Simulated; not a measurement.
# H2O4S2Cs2, PBE: a self-consistent calculation at fixed positions

Program: an electronic-structure code (development build), plane waves with its own PAW datasets. The cell is a known structure type with other elements put in, then strained and with its atoms displaced. It was generated, and needn't be a real material.

## Input

Lengths are in Å, energies in eV and positions fractional. Keys for the starting density, mixing and convergence are left out.

```yaml
crystal:
  lattice:
    - [7.03438, 0.002444, -0.03961]
    - [0.002007, 5.800781, 0.092577]
    - [-1.407409, 0.072468, 4.541721]
  atoms:
    - { symbol: H, position: [0.86383, 0.252159, 0.74786] }
    - { symbol: H, position: [0.135436, 0.739708, 0.227462] }
    - { symbol: O, position: [0.697963, 0.032266, 0.317443] }
    - { symbol: O, position: [0.309684, 0.536356, 0.704847] }
    - { symbol: O, position: [0.297343, 0.952703, 0.666504] }
    - { symbol: O, position: [0.69553, 0.444863, 0.342128] }
    - { symbol: S, position: [0.81619, 0.249299, 0.434819] }
    - { symbol: S, position: [0.168148, 0.771035, 0.541365] }
    - { symbol: Cs, position: [0.283632, 0.226893, 0.164724] }
    - { symbol: Cs, position: [0.719729, 0.748444, 0.86259] }
kpoints:
  mp_grid: { grid: [3, 3, 4], shift: [0.5, 0.0, 0.5] }
magnetization:
  spin_polarized: false
scf:
  occupations: { method: cold, width: 0.1049 }
  lower_state_search: "off"
hamiltonian:
  pseudopotentials: { kind: paw }
  xc: pbe
basis:
  ecutwfc: 420
```

## Result

- Free energy: -15446.1511 eV per cell, -1544.6151 eV per atom (its zero depends on the PAW datasets)
- Energy extrapolated to zero smearing: -15446.1511 eV per cell
- Valence electrons: 56
- k-points at the start of the run: 18
- Spin: not polarised

Electrons near each atom are the smooth valence density's integral over a sphere (radii in Å: H 0.66, O 0.95, S 1.32, Cs 1.40). The spheres may overlap, only waves up to 11 Å⁻¹ are summed, and the values aren't ionic charges.

| Atom | Electrons |
|---|---|
| H 1 | 0.76 |
| H 2 | 0.73 |
| O 3 | 5.85 |
| O 4 | 5.64 |
| O 5 | 6.00 |
| O 6 | 6.05 |
| S 7 | 8.04 |
| S 8 | 7.28 |
| Cs 9 | 6.73 |
| Cs 10 | 6.72 |

Long-wave Fourier components of the smooth valence density, as its integral over the cell times exp(-iG·r), in electrons:

| h k l | d, Å | Re | Im |
|---|---|---|---|
| 1 0 0 | 6.707 | -4.75 | 0.25 |
| 0 1 0 | 5.798 | 1.48 | -0.13 |
| 0 0 1 | 4.532 | -10.6 | -0.67 |
| 1 0 -1 | 4.425 | -12.3 | -0.14 |
| 1 1 0 | 4.409 | 3.52 | -0.48 |
| 1 -1 0 | 4.364 | -2.49 | -1.29 |
| 0 1 1 | 3.628 | -12.6 | -0.64 |
| 1 -1 -1 | 3.560 | 14.6 | 1.06 |
| 0 1 -1 | 3.517 | 11.0 | 2.38 |
| 1 1 -1 | 3.477 | -14.3 | 0.40 |
| 2 0 0 | 3.354 | -25.1 | -0.10 |
| 1 0 1 | 3.320 | 10.2 | -0.52 |
| 2 0 -1 | 3.196 | 13.6 | 0.38 |
| 1 1 1 | 2.917 | -6.85 | 1.66 |

This state isn't known to be the ground state.
